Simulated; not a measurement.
# Ba2DyC6Re, PBE: a self-consistent calculation at fixed positions

Program: an electronic-structure code (development build), plane waves with its own PAW datasets. The cell is a known structure type with other elements put in, at an estimated volume. It was generated, and needn't be a real material.

## Input

Lengths are in Å, energies in eV and positions fractional. Keys for the starting density, mixing and convergence are left out.

```yaml
crystal:
  lattice:
    - [0.0, 4.143885, 4.143885]
    - [4.143885, 0.0, 4.143885]
    - [4.143885, 4.143885, 0.0]
  atoms:
    - { symbol: Ba, position: [0.25, 0.25, 0.25] }
    - { symbol: Ba, position: [0.75, 0.75, 0.75] }
    - { symbol: Dy, position: [0.5, 0.5, 0.5] }
    - { symbol: C, position: [0.75, 0.25, 0.25] }
    - { symbol: C, position: [0.25, 0.75, 0.25] }
    - { symbol: C, position: [0.25, 0.75, 0.75] }
    - { symbol: C, position: [0.75, 0.25, 0.75] }
    - { symbol: C, position: [0.25, 0.25, 0.75] }
    - { symbol: C, position: [0.75, 0.75, 0.25] }
    - { symbol: Re, position: [0.0, 0.0, 0.0] }
kpoints:
  mp_grid: { grid: [4, 4, 4], shift: [0.0, 0.0, 0.0] }
magnetization:
  spin_polarized: false
scf:
  occupations: { method: gaussian, width: 0.014 }
  lower_state_search: "off"
hamiltonian:
  pseudopotentials: { kind: paw }
  xc: pbe
total_charge: -2
basis:
  ecutwfc: 420
```

## Result

- Free energy: -34836.4510 eV per cell, -3483.6451 eV per atom (its zero depends on the PAW datasets)
- Energy extrapolated to zero smearing: -34836.4480 eV per cell
- Valence electrons: 81
- k-points at the start of the run: 8
- Spin: not polarised

Electrons near each atom are the smooth valence density's integral over a sphere (radii in Å: Ba 1.40, Dy 1.40, C 1.06, Re 1.40). The spheres may overlap, only waves up to 11 Å⁻¹ are summed, and the values aren't ionic charges.

| Atom | Electrons |
|---|---|
| Ba 1 | 7.61 |
| Ba 2 | 7.61 |
| Dy 3 | 19.49 |
| C 4 | 3.75 |
| C 5 | 3.75 |
| C 6 | 3.75 |
| C 7 | 3.75 |
| C 8 | 3.75 |
| C 9 | 3.75 |
| Re 10 | 14.44 |

Long-wave Fourier components of the smooth valence density, as its integral over the cell times exp(-iG·r), in electrons:

| h k l | d, Å | Re | Im |
|---|---|---|---|
| 0 0 1 | 4.785 | -4.89 | 0.00 |
| 0 1 0 | 4.785 | -4.89 | 0.00 |
| 1 0 0 | 4.785 | -4.89 | 0.00 |
| 1 1 1 | 4.785 | -4.89 | 0.00 |
| 0 1 1 | 4.144 | 21.3 | 0.00 |
| 1 0 1 | 4.144 | 21.3 | 0.00 |
| 1 1 0 | 4.144 | 21.3 | 0.00 |
| 0 1 -1 | 2.930 | 22.4 | 0.00 |
| 1 0 -1 | 2.930 | 22.4 | 0.00 |
| 1 1 2 | 2.930 | 22.4 | 0.00 |
| 1 2 1 | 2.930 | 22.4 | 0.00 |
| 1 -1 0 | 2.930 | 22.4 | 0.00 |
| 2 1 1 | 2.930 | 22.4 | 0.00 |
| 0 1 2 | 2.499 | -4.30 | 0.00 |

This state isn't known to be the ground state.
